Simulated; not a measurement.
# Ba2S6Ta2, LDA: a self-consistent calculation at fixed positions

Program: an electronic-structure code (development build), plane waves with its own PAW datasets. The cell is a slab in vacuum. It was generated, and needn't be a real material.

## Input

Lengths are in Å, energies in eV and positions fractional. Keys for the starting density, mixing and convergence are left out.

```yaml
crystal:
  lattice:
    - [7.02541, 0.0, 0.0]
    - [-3.668856, 5.668443, 0.0]
    - [0.0, 0.0, 21.19258064]
  atoms:
    - { symbol: Ba, position: [0.356607, 0.682312, 0.53627049] }
    - { symbol: Ba, position: [0.646064, 0.31328, 0.39753571] }
    - { symbol: S, position: [0.189759, 0.323809, 0.40511949] }
    - { symbol: S, position: [0.824526, 0.155432, 0.53803294] }
    - { symbol: S, position: [0.647347, 0.827547, 0.39213102] }
    - { symbol: S, position: [0.838628, 0.647273, 0.54116048] }
    - { symbol: S, position: [0.155284, 0.803806, 0.39292795] }
    - { symbol: S, position: [0.332954, 0.169263, 0.53206677] }
    - { symbol: Ta, position: [0.041431, 0.98259, 0.60786898] }
    - { symbol: Ta, position: [0.012999, 0.995483, 0.46707615] }
kpoints:
  mp_grid: { grid: [3, 3, 1], shift: [0.0, 0.5, 0.0] }
magnetization:
  spin_polarized: false
scf:
  occupations: { method: fermi_dirac }
hamiltonian:
  pseudopotentials: { kind: paw }
  xc: lda
basis:
  ecutwfc: 420
efield:
  axis: 3
  dipole_correction: true
```

## Result

- Free energy: -36147.7184 eV per cell, -3614.7718 eV per atom (its zero depends on the PAW datasets)
- Energy extrapolated to zero smearing: -36147.5511 eV per cell
- Valence electrons: 82
- k-points at the start of the run: 5
- Spin: not polarised

Electrons near each atom are the smooth valence density's integral over a sphere (radii in Å: Ba 1.40, S 1.32, Ta 1.40). The spheres may overlap, only waves up to 11 Å⁻¹ are summed, and the values aren't ionic charges.

| Atom | Electrons |
|---|---|
| Ba 1 | 7.31 |
| Ba 2 | 7.29 |
| S 3 | 5.30 |
| S 4 | 5.22 |
| S 5 | 5.10 |
| S 6 | 5.35 |
| S 7 | 5.16 |
| S 8 | 5.48 |
| Ta 9 | 11.10 |
| Ta 10 | 11.31 |

Long-wave Fourier components of the smooth valence density, as its integral over the cell times exp(-iG·r), in electrons:

| h k l | d, Å | Re | Im |
|---|---|---|---|
| 0 0 1 | 21.193 | -71.1 | -4.95 |
| 0 0 2 | 10.596 | 44.0 | 6.54 |
| 0 0 3 | 7.064 | -13.8 | -3.48 |
| 1 -1 0 | 6.045 | 17.9 | -5.06 |
| 1 0 0 | 5.898 | 16.1 | -3.97 |
| 1 -1 1 | 5.813 | -15.1 | 7.97 |
| 1 -1 -1 | 5.813 | -16.3 | -0.52 |
| 1 0 1 | 5.682 | -11.9 | 9.07 |
| 1 0 -1 | 5.682 | -16.0 | -1.88 |
| 0 1 0 | 5.668 | 19.1 | 1.68 |
| 0 1 1 | 5.476 | -18.2 | 2.98 |
| 0 1 -1 | 5.476 | -14.8 | -5.58 |
| 0 0 4 | 5.298 | -7.47 | -2.54 |
| 1 -1 2 | 5.251 | 9.39 | -5.91 |

This state isn't known to be the ground state.
